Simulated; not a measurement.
# LaCsBe2O7, r2SCAN: a self-consistent calculation at fixed positions

Program: an electronic-structure code (development build), plane waves with its own PAW datasets. The cell is a known structure type with other elements put in, then strained and with its atoms displaced. It was generated, and needn't be a real material.

## Input

Lengths are in Å, energies in eV and positions fractional. Keys for the starting density, mixing and convergence are left out.

```yaml
crystal:
  lattice:
    - [3.88583, 0.005298, -0.024708]
    - [0.005298, 3.897814, 0.011645]
    - [-0.070557, 0.033255, 11.099594]
  atoms:
    - { symbol: La, position: [0.000227, 0.960457, 0.993715] }
    - { symbol: Cs, position: [0.012681, 0.995122, 0.494495] }
    - { symbol: Be, position: [0.492485, 0.510876, 0.193247] }
    - { symbol: Be, position: [0.515444, 0.518682, 0.798862] }
    - { symbol: O, position: [0.982001, 0.502941, 0.156966] }
    - { symbol: O, position: [0.533407, 0.019833, 0.162432] }
    - { symbol: O, position: [0.983351, 0.513346, 0.839424] }
    - { symbol: O, position: [0.492461, 0.025637, 0.839682] }
    - { symbol: O, position: [0.494508, 0.492306, 0.363129] }
    - { symbol: O, position: [0.498609, 0.508873, 0.654976] }
    - { symbol: O, position: [0.502654, 0.515339, 0.996254] }
kpoints:
  mp_grid: { grid: [5, 5, 2], shift: [0.5, 0.0, 0.0] }
magnetization:
  spin_polarized: false
scf:
  occupations: { method: fermi_dirac }
  lower_state_search: "off"
hamiltonian:
  pseudopotentials: { kind: paw }
  xc: r2scan
basis:
  ecutwfc: 500
```

## Result

- Free energy: -16111.0865 eV per cell, -1464.6442 eV per atom (its zero depends on the PAW datasets)
- Energy extrapolated to zero smearing: -16110.7855 eV per cell
- Valence electrons: 66
- k-points at the start of the run: 26
- Spin: not polarised

Electrons near each atom are the smooth valence density's integral over a sphere (radii in Å: La 1.40, Cs 1.40, Be 1.31, O 0.95). The spheres may overlap, only waves up to 11 Å⁻¹ are summed, and the values aren't ionic charges.

| Atom | Electrons |
|---|---|
| La 1 | 8.10 |
| Cs 2 | 6.67 |
| Be 3 | 1.96 |
| Be 4 | 2.71 |
| O 5 | 5.46 |
| O 6 | 5.45 |
| O 7 | 5.48 |
| O 8 | 5.46 |
| O 9 | 5.35 |
| O 10 | 5.43 |
| O 11 | 5.46 |

Long-wave Fourier components of the smooth valence density, as its integral over the cell times exp(-iG·r), in electrons:

| h k l | d, Å | Re | Im |
|---|---|---|---|
| 0 0 1 | 11.099 | 14.3 | 0.73 |
| 0 0 2 | 5.549 | 5.11 | 1.50 |
| 0 1 0 | 3.898 | -6.71 | 1.29 |
| 1 0 0 | 3.886 | -6.42 | 1.48 |
| 0 0 3 | 3.700 | -5.66 | -1.24 |
| 0 1 1 | 3.684 | 0.87 | 0.71 |
| 1 0 -1 | 3.682 | 1.12 | 1.99 |
| 0 1 -1 | 3.671 | 2.14 | 1.78 |
| 1 0 1 | 3.653 | 2.92 | 1.13 |
| 1 0 -2 | 3.202 | 5.34 | -0.89 |
| 0 1 2 | 3.199 | 6.14 | 2.17 |
| 0 1 -2 | 3.181 | 5.63 | 1.62 |
| 1 0 2 | 3.164 | 7.54 | -1.01 |
| 0 0 4 | 2.775 | -7.30 | 2.77 |

This state isn't known to be the ground state.
